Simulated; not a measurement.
# Gd2Ni2, PBEsol with spin-orbit coupling: a self-consistent calculation at fixed positions

Program: an electronic-structure code (development build), plane waves with its own PAW datasets. The cell matches entry 1539780 of the Crystallography Open Database, at 0.964 times its volume per atom.

## Input

Lengths are in Å, energies in eV and positions fractional. Keys for the starting density, mixing and convergence are left out.

```yaml
crystal:
  lattice:
    - [1.8657621, 5.11874648, 0.0]
    - [1.8657621, -5.11874648, 0.0]
    - [0.0, 0.0, -4.16907456]
  atoms:
    - { symbol: Gd, position: [0.14, 0.86, 0.75], spin: 7, spin_axis: [0.34246, 0.93953, 0.0] }
    - { symbol: Gd, position: [0.86, 0.14, 0.25], spin: 7, spin_axis: [0.34246, 0.93953, 0.0] }
    - { symbol: Ni, position: [0.428, 0.572, 0.75], spin: 2, spin_axis: [0.34246, 0.93953, 0.0] }
    - { symbol: Ni, position: [0.572, 0.428, 0.25], spin: 2, spin_axis: [0.34246, 0.93953, 0.0] }
kpoints:
  mp_grid: { grid: [5, 5, 4], shift: [0.5, 0.5, 0.0] }
magnetization:
  noncollinear: true
  spin_orbit: true
scf:
  occupations: { method: fermi_dirac }
hamiltonian:
  pseudopotentials: { kind: paw_fr }
  xc: pbesol
basis:
  ecutwfc: 420
```

## Result

- Free energy: -30087.9842 eV per cell, -7521.9960 eV per atom (its zero depends on the PAW datasets)
- Energy extrapolated to zero smearing: -30087.9284 eV per cell
- Valence electrons: 72
- k-points at the start of the run: 39
- Spin: spinor wavefunctions
- Total spin moment of the cell: about (0.5, 14.4, 0.0) μB

Electrons near each atom are the smooth valence density's integral over a sphere (radii in Å: Gd 1.40, Ni 1.38). The spheres may overlap, only waves up to 11 Å⁻¹ are summed, and the values aren't ionic charges. The spin moments are the program's own, under a smooth weight round each atom that overlaps its neighbours', so an atom can show some of a neighbour's spin and they needn't add up to the total.

| Atom | Electrons | Spin moment (x, y, z), μB |
|---|---|---|
| Gd 1 | 15.79 | 0.22, 6.66, 0.00 |
| Gd 2 | 15.79 | 0.22, 6.66, 0.00 |
| Ni 3 | 17.68 | 0.00, 0.01, 0.00 |
| Ni 4 | 17.68 | 0.00, 0.01, 0.00 |

Long-wave Fourier components of the smooth valence density, as its integral over the cell times exp(-iG·r), in electrons:

| h k l | d, Å | Re | Im |
|---|---|---|---|
| 1 -1 0 | 5.119 | 14.7 | 0.00 |
| 0 1 0 | 3.506 | -11.3 | 0.00 |
| 1 0 0 | 3.506 | -11.3 | 0.00 |
| 1 -1 1 | 3.233 | -0.47 | 0.00 |
| 1 -1 -1 | 3.233 | 0.47 | 0.00 |
| 0 1 1 | 2.683 | -25.7 | 0.00 |
| 0 1 -1 | 2.683 | 25.7 | 0.00 |
| 1 0 1 | 2.683 | 25.7 | 0.00 |
| 1 0 -1 | 2.683 | -25.7 | 0.00 |
| 2 -2 0 | 2.559 | -22.6 | 0.00 |
| 1 -2 0 | 2.518 | -20.6 | 0.00 |
| 2 -1 0 | 2.518 | -20.6 | 0.00 |
| 2 -2 1 | 2.181 | -27.1 | 0.00 |
| 2 -2 -1 | 2.181 | 27.1 | 0.00 |

This state isn't known to be the ground state.
